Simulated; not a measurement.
# Ti4S8, RPBE: a self-consistent calculation at fixed positions

Program: an electronic-structure code (development build), plane waves with its own PAW datasets. The cell is a slab in vacuum. It was generated, and needn't be a real material.

## Input

Lengths are in Å, energies in eV and positions fractional. Keys for the starting density, mixing and convergence are left out.

```yaml
crystal:
  lattice:
    - [6.778445, 0.0, 0.0]
    - [0.949181, 3.418127, 0.0]
    - [0.0, 0.0, 25.36470293]
  atoms:
    - { symbol: Ti, position: [0.912219, 0.840281, 0.33948834] }
    - { symbol: Ti, position: [0.671166, 0.427371, 0.45465065] }
    - { symbol: Ti, position: [0.467392, 0.089368, 0.54774397] }
    - { symbol: Ti, position: [0.28098, 0.653163, 0.65247983] }
    - { symbol: S, position: [0.152805, 0.208079, 0.33511136] }
    - { symbol: S, position: [0.951205, 0.773124, 0.43520166] }
    - { symbol: S, position: [0.712235, 0.46142, 0.53717197] }
    - { symbol: S, position: [0.514252, 0.047787, 0.64740606] }
    - { symbol: S, position: [0.669685, 0.430879, 0.34765915] }
    - { symbol: S, position: [0.43419, 0.054091, 0.45478118] }
    - { symbol: S, position: [0.181853, 0.647464, 0.55305814] }
    - { symbol: S, position: [0.977105, 0.345551, 0.66488864] }
kpoints:
  mp_grid: { grid: [3, 5, 1], shift: [0.5, 0.0, 0.0] }
magnetization:
  spin_polarized: false
scf:
  occupations: { method: fermi_dirac }
  lower_state_search: "off"
hamiltonian:
  pseudopotentials: { kind: paw }
  xc: rpbe
efield:
  axis: 3
  dipole_correction: true
basis:
  ecutwfc: 420
```

## Result

- Free energy: -17272.1900 eV per cell, -1439.3492 eV per atom (its zero depends on the PAW datasets)
- Energy extrapolated to zero smearing: -17272.1115 eV per cell
- Valence electrons: 96
- k-points at the start of the run: 8
- Spin: not polarised

Electrons near each atom are the smooth valence density's integral over a sphere (radii in Å: Ti 1.40, S 1.32). The spheres may overlap, only waves up to 11 Å⁻¹ are summed, and the values aren't ionic charges.

| Atom | Electrons |
|---|---|
| Ti 1 | 11.00 |
| Ti 2 | 11.20 |
| Ti 3 | 11.01 |
| Ti 4 | 10.76 |
| S 5 | 5.28 |
| S 6 | 5.26 |
| S 7 | 5.57 |
| S 8 | 5.42 |
| S 9 | 5.36 |
| S 10 | 5.44 |
| S 11 | 5.22 |
| S 12 | 5.06 |

Long-wave Fourier components of the smooth valence density, as its integral over the cell times exp(-iG·r), in electrons:

| h k l | d, Å | Re | Im |
|---|---|---|---|
| 0 0 1 | 25.365 | -71.5 | -0.98 |
| 0 0 2 | 12.682 | 19.7 | 0.32 |
| 0 0 3 | 8.455 | 16.2 | 1.27 |
| 1 0 0 | 6.531 | -6.66 | 3.54 |
| 0 0 4 | 6.341 | -14.1 | -1.58 |
| 1 0 1 | 6.325 | 25.8 | -15.7 |
| 1 0 -1 | 6.325 | -5.00 | 6.22 |
| 1 0 2 | 5.806 | -37.0 | 20.4 |
| 1 0 -2 | 5.806 | 3.35 | -6.46 |
| 1 0 3 | 5.169 | 30.0 | -14.4 |
| 1 0 -3 | 5.169 | 4.60 | -1.17 |
| 0 0 5 | 5.073 | -9.93 | -0.25 |
| 1 0 4 | 4.550 | -10.5 | 3.28 |
| 1 0 -4 | 4.550 | -8.03 | 8.33 |

This state isn't known to be the ground state.
